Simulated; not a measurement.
# VSe2Zr, a composed functional: a self-consistent calculation at fixed positions

Program: an electronic-structure code (development build), plane waves with its own PAW datasets. The cell is a known structure type with other elements put in, at an estimated volume. It was generated, and needn't be a real material.

## Input

Lengths are in Å, energies in eV and positions fractional. Keys for the starting density, mixing and convergence are left out.

```yaml
crystal:
  lattice:
    - [1.718836, 2.97711, 0.0]
    - [-1.718836, 2.97711, 0.0]
    - [0.0, -1.984737, 7.198636]
  atoms:
    - { symbol: V, position: [0.0, 0.0, 0.0] }
    - { symbol: Se, position: [0.61, 0.61, 0.83] }
    - { symbol: Zr, position: [0.83, 0.83, 0.49] }
    - { symbol: Se, position: [0.4, 0.4, 0.2] }
kpoints:
  mp_grid: { grid: [6, 6, 3], shift: [0.5, 0.5, 0.0] }
magnetization:
  spin_polarized: false
scf:
  occupations: { method: cold, width: 0.2196 }
  lower_state_search: "off"
hamiltonian:
  pseudopotentials: { kind: paw }
  xc: { exchange: r2scan, correlation: pbesol }
basis:
  ecutwfc: 500
```

## Result

- Free energy: -18093.0890 eV per cell, -4523.2723 eV per atom (its zero depends on the PAW datasets)
- Energy extrapolated to zero smearing: -18093.0797 eV per cell
- Valence electrons: 57
- k-points at the start of the run: 33
- Spin: not polarised

Electrons near each atom are the smooth valence density's integral over a sphere (radii in Å: V 1.40, Se 1.40, Zr 1.40). The spheres may overlap, only waves up to 11 Å⁻¹ are summed, and the values aren't ionic charges.

| Atom | Electrons |
|---|---|
| V 1 | 12.75 |
| Se 2 | 15.50 |
| Zr 3 | 9.84 |
| Se 4 | 15.47 |

Long-wave Fourier components of the smooth valence density, as its integral over the cell times exp(-iG·r), in electrons:

| h k l | d, Å | Re | Im |
|---|---|---|---|
| 0 0 1 | 7.199 | 13.2 | -1.74 |
| 0 0 2 | 3.599 | 0.22 | 4.06 |
| 0 1 0 | 2.949 | -6.00 | 5.43 |
| 1 0 0 | 2.949 | -6.00 | 5.43 |
| 1 1 -1 | 2.949 | -6.00 | -5.43 |
| 0 1 -1 | 2.870 | 10.4 | -4.24 |
| 1 0 -1 | 2.870 | 10.4 | -4.24 |
| 1 1 0 | 2.870 | 10.4 | 4.24 |
| 1 1 -2 | 2.607 | -11.8 | 2.12 |
| 0 1 1 | 2.607 | -11.8 | -2.12 |
| 1 0 1 | 2.607 | -11.8 | -2.12 |
| 0 1 -2 | 2.451 | 28.1 | 6.46 |
| 1 0 -2 | 2.451 | 28.1 | 6.46 |
| 1 1 1 | 2.451 | 28.1 | -6.45 |

This state isn't known to be the ground state.
